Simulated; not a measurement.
# S2Re6, LDA with spin-orbit coupling: a self-consistent calculation at fixed positions

Program: an electronic-structure code (development build), plane waves with its own PAW datasets. The cell is a known structure type with other elements put in, at an estimated volume. It was generated, and needn't be a real material.

## Input

Lengths are in Å, energies in eV and positions fractional. Keys for the starting density, mixing and convergence are left out.

```yaml
crystal:
  lattice:
    - [5.130499, 0.0, 0.0]
    - [0.0, 5.130499, 0.0]
    - [0.0, 0.0, 5.130499]
  atoms:
    - { symbol: S, position: [0.0, 0.0, 0.0] }
    - { symbol: S, position: [0.5, 0.5, 0.5] }
    - { symbol: Re, position: [0.25, 0.0, 0.5] }
    - { symbol: Re, position: [0.5, 0.75, 0.0] }
    - { symbol: Re, position: [0.75, 0.0, 0.5] }
    - { symbol: Re, position: [0.5, 0.25, 0.0] }
    - { symbol: Re, position: [0.0, 0.5, 0.75] }
    - { symbol: Re, position: [0.0, 0.5, 0.25] }
kpoints:
  mp_grid: { grid: [4, 4, 4], shift: [0.5, 0.5, 0.5] }
magnetization:
  noncollinear: true
  spin_orbit: true
scf:
  occupations: { method: fermi_dirac }
hamiltonian:
  pseudopotentials: { kind: paw_fr }
  xc: lda
basis:
  ecutwfc: 420
```

## Result

- Free energy: -65529.3952 eV per cell, -8191.1744 eV per atom (its zero depends on the PAW datasets)
- Energy extrapolated to zero smearing: -65529.2334 eV per cell
- Valence electrons: 102
- k-points at the start of the run: 4
- Spin: spinor wavefunctions, with every site's spin moment under 0.01 μB

Electrons near each atom are the smooth valence density's integral over a sphere (radii in Å: S 1.32, Re 1.40). The spheres may overlap, only waves up to 11 Å⁻¹ are summed, and the values aren't ionic charges.

| Atom | Electrons |
|---|---|
| S 1 | 5.22 |
| S 2 | 5.22 |
| Re 3 | 13.49 |
| Re 4 | 13.49 |
| Re 5 | 13.49 |
| Re 6 | 13.49 |
| Re 7 | 13.49 |
| Re 8 | 13.49 |

Long-wave Fourier components of the smooth valence density, as its integral over the cell times exp(-iG·r), in electrons:

| h k l | d, Å | Re | Im |
|---|---|---|---|
| 0 1 1 | 3.628 | -12.9 | 0.00 |
| 0 1 -1 | 3.628 | -12.9 | 0.00 |
| 1 0 1 | 3.628 | -12.9 | 0.00 |
| 1 0 -1 | 3.628 | -12.9 | 0.00 |
| 1 1 0 | 3.628 | -12.9 | 0.00 |
| 1 -1 0 | 3.628 | -12.9 | 0.00 |
| 0 0 2 | 2.565 | 17.4 | 0.00 |
| 0 2 0 | 2.565 | 17.4 | 0.00 |
| 2 0 0 | 2.565 | 17.4 | 0.00 |
| 0 1 2 | 2.294 | 22.8 | 0.00 |
| 0 1 -2 | 2.294 | 22.8 | 0.00 |
| 0 2 1 | 2.294 | -22.8 | 0.00 |
| 0 2 -1 | 2.294 | -22.8 | 0.00 |
| 1 0 2 | 2.294 | -22.8 | 0.00 |

This state isn't known to be the ground state.
